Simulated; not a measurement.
# Sn2Nb2Rh2, PBEsol +U with spin-orbit coupling: a self-consistent calculation at fixed positions

Program: an electronic-structure code (development build), plane waves with its own PAW datasets. The cell is strained, with displaced atoms. It was generated, and needn't be a real material.

## Input

Lengths are in Å, energies in eV and positions fractional. Keys for the starting density, mixing and convergence are left out.

```yaml
crystal:
  lattice:
    - [-3.0891, 6.19346, 3.095067]
    - [3.08899, 0.000984, 3.092989]
    - [3.087007, 3.0942, 0.002968]
  atoms:
    - { symbol: Sn, position: [0.154172, 0.439093, 0.164653] }
    - { symbol: Sn, position: [0.610415, 0.792731, 0.281965] }
    - { symbol: Nb, position: [0.029718, 0.024654, 0.01549], spin: 1, spin_axis: [0.70628, 0.70793, 0.00068] }
    - { symbol: Nb, position: [0.505288, 0.537525, 0.988114], spin: 1, spin_axis: [0.70628, 0.70793, 0.00068] }
    - { symbol: Rh, position: [0.252291, 0.697005, 0.452021], spin: 1, spin_axis: [0.70628, 0.70793, 0.00068] }
    - { symbol: Rh, position: [0.753349, 0.299031, 0.438769], spin: 1, spin_axis: [0.70628, 0.70793, 0.00068] }
kpoints:
  mp_grid: { grid: [3, 5, 5], shift: [0.5, 0.0, 0.0] }
magnetization:
  noncollinear: true
  spin_orbit: true
scf:
  occupations: { method: methfessel_paxton, width: 0.1086 }
hamiltonian:
  pseudopotentials: { kind: paw_fr }
  xc: pbesol
  hubbard:
    projectors: all-electron-ortho-atomic
    sites: [{ species: Rh, l: d, u_eff: 1.3 }]
basis:
  ecutwfc: 420
```

## Result

- Free energy: -33570.4461 eV per cell, -5595.0743 eV per atom (its zero depends on the PAW datasets)
- Energy extrapolated to zero smearing: -33570.4464 eV per cell
- Valence electrons: 88
- k-points at the start of the run: 75
- Spin: spinor wavefunctions, with every site's spin moment under 0.01 μB

Electrons near each atom are the smooth valence density's integral over a sphere (radii in Å: Sn 1.40, Nb 1.40, Rh 1.40). The spheres may overlap, only waves up to 11 Å⁻¹ are summed, and the values aren't ionic charges.

| Atom | Electrons |
|---|---|
| Sn 1 | 13.09 |
| Sn 2 | 13.04 |
| Nb 3 | 11.31 |
| Nb 4 | 11.56 |
| Rh 5 | 16.63 |
| Rh 6 | 16.35 |

Eigenvalues of the Hubbard occupation matrices (spin and orbital together):

- Rh 5 4d: 0.81 0.81 0.83 0.83 0.84 0.84 0.87 0.87 0.88 0.88
- Rh 6 4d: 0.81 0.81 0.82 0.82 0.85 0.85 0.88 0.88 0.90 0.90

Long-wave Fourier components of the smooth valence density, as the integral over the cell of the density times exp(-iG·r), in electrons:

| h k l | d, Å | Re | Im |
|---|---|---|---|
| 1 0 0 | 7.143 | -2.64 | -4.02 |
| 1 0 1 | 3.730 | 4.03 | -5.14 |
| 0 1 0 | 3.729 | -14.3 | 6.30 |
| 0 1 1 | 3.726 | 7.23 | 3.19 |
| 2 0 0 | 3.572 | -10.6 | -20.5 |
| 1 1 1 | 3.571 | -10.4 | 4.97 |
| 1 -1 0 | 3.570 | -5.51 | 19.6 |
| 0 0 1 | 3.567 | -4.10 | -25.6 |
| 2 0 1 | 3.095 | 17.4 | 2.30 |
| 1 1 0 | 3.092 | 20.2 | -4.49 |
| 1 -1 -1 | 3.088 | 17.3 | -1.85 |
| 2 1 1 | 2.840 | -2.16 | -7.53 |
| 2 -1 0 | 2.838 | 4.56 | -0.56 |
| 1 0 -1 | 2.834 | 3.30 | -5.91 |

This state isn't known to be the ground state.
